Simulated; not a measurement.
# Y2P2, PBE: a self-consistent calculation at fixed positions

Program: an electronic-structure code (development build), plane waves with its own PAW datasets. The cell is disordered. It was generated, and needn't be a real material.

## Input

Lengths are in Å, energies in eV and positions fractional. Keys for the starting density, mixing and convergence are left out.

```yaml
crystal:
  lattice:
    - [4.922589, -0.109165, -0.823567]
    - [0.67385, 5.012985, 0.828432]
    - [0.330417, 0.038423, 3.83918]
  atoms:
    - { symbol: "Y", position: [0.531384, 0.762696, 0.264165] }
    - { symbol: "Y", position: [0.108231, 0.376289, 0.938729] }
    - { symbol: P, position: [0.077194, 0.925231, 0.60791] }
    - { symbol: P, position: [0.675186, 0.212642, 0.537069] }
kpoints:
  mp_grid: { grid: [4, 4, 5], shift: [0.0, 0.5, 0.5] }
magnetization:
  spin_polarized: false
scf:
  occupations: { method: fermi_dirac }
  lower_state_search: "off"
hamiltonian:
  pseudopotentials: { kind: paw }
  xc: pbe
basis:
  ecutwfc: 420
```

## Result

- Free energy: -9212.1131 eV per cell, -2303.0283 eV per atom (its zero depends on the PAW datasets)
- Energy extrapolated to zero smearing: -9212.0728 eV per cell
- Valence electrons: 32
- k-points at the start of the run: 40
- Spin: not polarised

Electrons near each atom are the smooth valence density's integral over a sphere (radii in Å: Y 1.40, P 1.39). The spheres may overlap, only waves up to 11 Å⁻¹ are summed, and the values aren't ionic charges.

| Atom | Electrons |
|---|---|
| Y 1 | 8.86 |
| Y 2 | 8.85 |
| P 3 | 4.54 |
| P 4 | 4.51 |

Long-wave Fourier components of the smooth valence density, as its integral over the cell times exp(-iG·r), in electrons:

| h k l | d, Å | Re | Im |
|---|---|---|---|
| 0 1 0 | 5.016 | -1.13 | 0.55 |
| 1 0 0 | 4.952 | -0.14 | -1.99 |
| 0 0 1 | 3.771 | 0.74 | -1.72 |
| 1 1 0 | 3.711 | -3.51 | -5.22 |
| 1 -1 0 | 3.363 | -0.93 | 9.22 |
| 0 1 1 | 3.333 | 1.28 | -3.78 |
| 1 0 -1 | 3.151 | 1.47 | -12.3 |
| 1 0 1 | 2.869 | 5.98 | 3.32 |
| 1 -1 -1 | 2.792 | -3.55 | 5.92 |
| 0 1 -1 | 2.772 | -10.3 | -1.87 |
| 1 1 1 | 2.740 | -10.7 | -0.20 |
| 1 1 -1 | 2.560 | -1.37 | -1.18 |
| 0 2 0 | 2.508 | -4.35 | 5.22 |
| 2 0 0 | 2.476 | 4.62 | -7.36 |

This state isn't known to be the ground state.
